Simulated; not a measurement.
# Cl6In2Ce, PBEsol +U: a self-consistent calculation at fixed positions

Program: an electronic-structure code (development build), plane waves with its own PAW datasets. The cell is a known structure type with other elements put in, then strained and with its atoms displaced. It was generated, and needn't be a real material.

## Input

Lengths are in Å, energies in eV and positions fractional. Keys for the starting density, mixing and convergence are left out.

```yaml
crystal:
  lattice:
    - [6.976385, -0.091742, 0.061452]
    - [-3.567644, 6.307402, -0.086399]
    - [0.04964, -0.051929, 5.570936]
  atoms:
    - { symbol: Cl, position: [0.163257, 0.82595, 0.256611], spin: 0.0 }
    - { symbol: Cl, position: [0.183113, 0.351632, 0.250722], spin: 0.0 }
    - { symbol: Cl, position: [0.65745, 0.825855, 0.26774], spin: 0.0 }
    - { symbol: Cl, position: [0.827001, 0.172077, 0.743687], spin: 0.0 }
    - { symbol: Cl, position: [0.338074, 0.164934, 0.744088], spin: 0.0 }
    - { symbol: Cl, position: [0.837985, 0.659141, 0.742232], spin: 0.0 }
    - { symbol: In, position: [0.329184, 0.665939, 0.249484], spin: 0.0 }
    - { symbol: In, position: [0.662712, 0.327041, 0.741074], spin: 0.0 }
    - { symbol: Ce, position: [0.005256, 0.0028, 0.001674], spin: 1.0 }
kpoints:
  mp_grid: { grid: [3, 3, 3], shift: [0.5, 0.0, 0.5] }
magnetization:
  spin_polarized: true
scf:
  occupations: { method: fermi_dirac }
hamiltonian:
  pseudopotentials: { kind: paw }
  xc: pbesol
  hubbard:
    projectors: atomic
    sites: [{ species: Ce, l: f, u_eff: 5.0 }]
    double_counting: amf
basis:
  ecutwfc: 420
```

## Result

- Free energy: -23897.3319 eV per cell, -2655.2591 eV per atom (its zero depends on the PAW datasets)
- Energy extrapolated to zero smearing: -23897.2578 eV per cell
- Valence electrons: 80
- k-points at the start of the run: 14
- Spin: collinear
- Total spin moment of the cell: about 0.5 μB

Electrons near each atom are the smooth valence density's integral over a sphere (radii in Å: Cl 1.28, In 1.40, Ce 1.40). The spheres may overlap, only waves up to 11 Å⁻¹ are summed, and the values aren't ionic charges. The spin moments are the program's own, from other spheres that don't overlap.

| Atom | Electrons | Spin moment, μB |
|---|---|---|
| Cl 1 | 6.60 | 0.00 |
| Cl 2 | 6.65 | 0.00 |
| Cl 3 | 6.63 | 0.01 |
| Cl 4 | 6.64 | 0.01 |
| Cl 5 | 6.71 | 0.01 |
| Cl 6 | 6.51 | 0.01 |
| In 7 | 12.88 | 0.00 |
| In 8 | 12.82 | 0.01 |
| Ce 9 | 9.90 | 0.22 |

Eigenvalues of the Hubbard occupation matrices (spin up; spin down):

- Ce 9 4f: 0.00 0.01 0.01 0.03 0.03 0.04 0.96; 0.01 0.01 0.01 0.01 0.03 0.03 0.75

Long-wave Fourier components of the smooth valence density, as its integral over the cell times exp(-iG·r), in electrons:

| h k l | d, Å | Re | Im |
|---|---|---|---|
| 0 1 0 | 6.259 | 3.14 | 0.04 |
| 1 -1 0 | 6.160 | 2.63 | -0.62 |
| 1 0 0 | 6.027 | 3.24 | -0.83 |
| 0 0 1 | 5.570 | 6.70 | -0.09 |
| 0 1 -1 | 4.198 | -18.5 | -1.02 |
| 1 -1 1 | 4.182 | 32.3 | -0.34 |
| 0 1 1 | 4.124 | 32.2 | 0.76 |
| 1 0 1 | 4.104 | -17.5 | -1.27 |
| 1 -1 -1 | 4.082 | -17.7 | 0.88 |
| 1 0 -1 | 4.077 | 32.1 | -1.16 |
| 1 -2 0 | 3.622 | 14.9 | -0.86 |
| 1 1 0 | 3.541 | 14.7 | 1.28 |
| 2 -1 0 | 3.487 | 14.5 | -1.10 |
| 0 2 0 | 3.130 | -13.9 | -0.66 |

This state isn't known to be the ground state. An open f shell has many self-consistent states, and a run often ends in a higher one.
